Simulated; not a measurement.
# Nb2SeSC, HSE06: a self-consistent calculation at fixed positions

Program: an electronic-structure code (development build), plane waves with its own PAW datasets. The cell is a crystal's, with a point defect. It was generated, and needn't be a real material.

## Input

Lengths are in Å, energies in eV and positions fractional. Keys for the starting density, mixing and convergence are left out.

```yaml
crystal:
  lattice:
    - [1.717458, 2.971096, -0.008203]
    - [-1.717303, 2.971006, -0.007968]
    - [-0.000659, -2.004906, 8.972037]
  atoms:
    - { symbol: Nb, position: [0.398689, 0.354189, 0.123738], spin: 1.0 }
    - { symbol: Nb, position: [0.624406, 0.636518, 0.88565], spin: 1.0 }
    - { symbol: Se, position: [0.284938, 0.189129, 0.697695] }
    - { symbol: S, position: [0.818411, 0.78753, 0.309015] }
    - { symbol: C, position: [0.998382, 0.997767, 0.003177] }
kpoints:
  mp_grid: { grid: [4, 4, 1], shift: [0, 0, 0] }
magnetization:
  spin_polarized: true
scf:
  occupations: { method: gaussian, width: 0.0268 }
hamiltonian:
  pseudopotentials: { kind: paw }
  xc: hse06
basis:
  ecutwfc: 420
```

## Result

The hybrid ran on the mesh above. Its free energy and density were then corrected to a 6×6×2 mesh, by adding the change that a PBE run showed between the two meshes.

- Free energy: -15736.6322 eV per cell, -3147.3264 eV per atom (its zero depends on the PAW datasets)
- Valence electrons: 52
- k-points at the start of the run: 10
- Spin: collinear, with every site's spin moment under 0.01 μB

Electrons near each atom are the smooth valence density's integral over a sphere (radii in Å: Nb 1.40, Se 1.40, S 1.32, C 1.06). The spheres may overlap, only waves up to 11 Å⁻¹ are summed, and the values aren't ionic charges.

| Atom | Electrons |
|---|---|
| Nb 1 | 11.43 |
| Nb 2 | 11.57 |
| Se 3 | 15.11 |
| S 4 | 5.31 |
| C 5 | 3.97 |

Long-wave Fourier components of the smooth valence density, as its integral over the cell times exp(-iG·r), in electrons:

| h k l | d, Å | Re | Im |
|---|---|---|---|
| 0 0 1 | 8.966 | 14.3 | 8.69 |
| 0 0 2 | 4.483 | -8.91 | -5.42 |
| 0 0 3 | 2.989 | 5.43 | -4.26 |
| 1 0 0 | 2.955 | -8.94 | -7.44 |
| 1 1 -1 | 2.955 | -5.84 | 8.41 |
| 0 1 0 | 2.955 | -1.33 | -7.71 |
| 1 0 -1 | 2.905 | -10.8 | 5.90 |
| 0 1 -1 | 2.905 | -9.92 | -0.74 |
| 1 1 0 | 2.898 | -10.5 | -0.16 |
| 1 1 -2 | 2.723 | 1.35 | -4.72 |
| 0 1 1 | 2.717 | -0.15 | 5.40 |
| 1 0 1 | 2.717 | 1.93 | 0.73 |
| 1 0 -2 | 2.606 | 16.8 | 4.51 |
| 0 1 -2 | 2.605 | 13.7 | 8.57 |

This state isn't known to be the ground state.
